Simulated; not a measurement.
# Ru2Cl6, LDA with spin-orbit coupling: a self-consistent calculation at fixed positions

Program: an electronic-structure code (development build), plane waves with its own PAW datasets. The cell is a known structure type with other elements put in, then strained and with its atoms displaced. It was generated, and needn't be a real material.

## Input

Lengths are in Å, energies in eV and positions fractional. Keys for the starting density, mixing and convergence are left out.

```yaml
crystal:
  lattice:
    - [3.043176, -1.948932, -4.994509]
    - [-0.058128, 3.706825, -5.159356]
    - [4.178638, 1.880597, 5.024552]
  atoms:
    - { symbol: Ru, position: [0.004656, 0.951619, 0.994512], spin: 2, spin_axis: [0.61448, 0.27655, 0.73887] }
    - { symbol: Ru, position: [0.509838, 0.554233, 0.558704], spin: -2, spin_axis: [0.61448, 0.27655, 0.73887] }
    - { symbol: Cl, position: [0.927989, 0.598779, 0.719637] }
    - { symbol: Cl, position: [0.227765, 0.930965, 0.720764] }
    - { symbol: Cl, position: [0.604393, 0.279912, 0.745666] }
    - { symbol: Cl, position: [0.101405, 0.398318, 0.249471] }
    - { symbol: Cl, position: [0.777003, 0.109263, 0.274552] }
    - { symbol: Cl, position: [0.464627, 0.728185, 0.254546] }
kpoints:
  mp_grid: { grid: [4, 4, 3], shift: [0.5, 0.0, 0.0] }
magnetization:
  noncollinear: true
  spin_orbit: true
scf:
  occupations: { method: gaussian, width: 0.0366 }
hamiltonian:
  pseudopotentials: { kind: paw_fr }
  xc: lda
basis:
  ecutwfc: 420
```

## Result

- Free energy: -17783.5832 eV per cell, -2222.9479 eV per atom (its zero depends on the PAW datasets)
- Energy extrapolated to zero smearing: -17783.5816 eV per cell
- Valence electrons: 74
- k-points at the start of the run: 48
- Spin: spinor wavefunctions
- Total spin moment of the cell: about (-1.0, 2.0, -0.4) μB

Electrons near each atom are the smooth valence density's integral over a sphere (radii in Å: Ru 1.40, Cl 1.28). The spheres may overlap, only waves up to 11 Å⁻¹ are summed, and the values aren't ionic charges. The spin moments are the program's own, under a smooth weight round each atom that overlaps its neighbours', so an atom can show some of a neighbour's spin and they needn't add up to the total.

| Atom | Electrons | Spin moment (x, y, z), μB |
|---|---|---|
| Ru 1 | 14.64 | -0.32, 0.86, -0.07 |
| Ru 2 | 14.77 | -0.31, 0.43, -0.17 |
| Cl 3 | 6.15 | -0.04, 0.08, -0.01 |
| Cl 4 | 6.15 | -0.03, 0.06, -0.02 |
| Cl 5 | 6.11 | -0.04, 0.06, -0.03 |
| Cl 6 | 6.02 | -0.01, 0.01, 0.00 |
| Cl 7 | 6.10 | -0.04, 0.10, -0.01 |
| Cl 8 | 6.01 | -0.03, 0.04, -0.01 |

Long-wave Fourier components of the smooth valence density, as the integral over the cell of the density times exp(-iG·r), in electrons:

| h k l | d, Å | Re | Im |
|---|---|---|---|
| 0 0 1 | 5.942 | -2.44 | 5.09 |
| 1 0 0 | 5.311 | 1.34 | 1.66 |
| 0 1 0 | 5.308 | -1.34 | 7.11 |
| 1 1 -1 | 5.057 | 0.89 | 2.44 |
| 0 1 -1 | 4.809 | 25.5 | 2.78 |
| 1 1 0 | 4.697 | 25.7 | -2.99 |
| 1 0 -1 | 4.481 | 22.7 | 1.52 |
| 1 0 1 | 3.587 | 20.4 | -3.87 |
| 0 1 1 | 3.442 | 16.4 | -3.46 |
| 1 1 -2 | 3.342 | 19.5 | 5.20 |
| 1 -1 0 | 3.218 | 11.4 | -0.18 |
| 1 2 -1 | 3.172 | 4.26 | 4.73 |
| 2 1 -1 | 3.073 | 9.16 | 4.04 |
| 0 1 -2 | 3.048 | 0.06 | -1.38 |

This state isn't known to be the ground state.
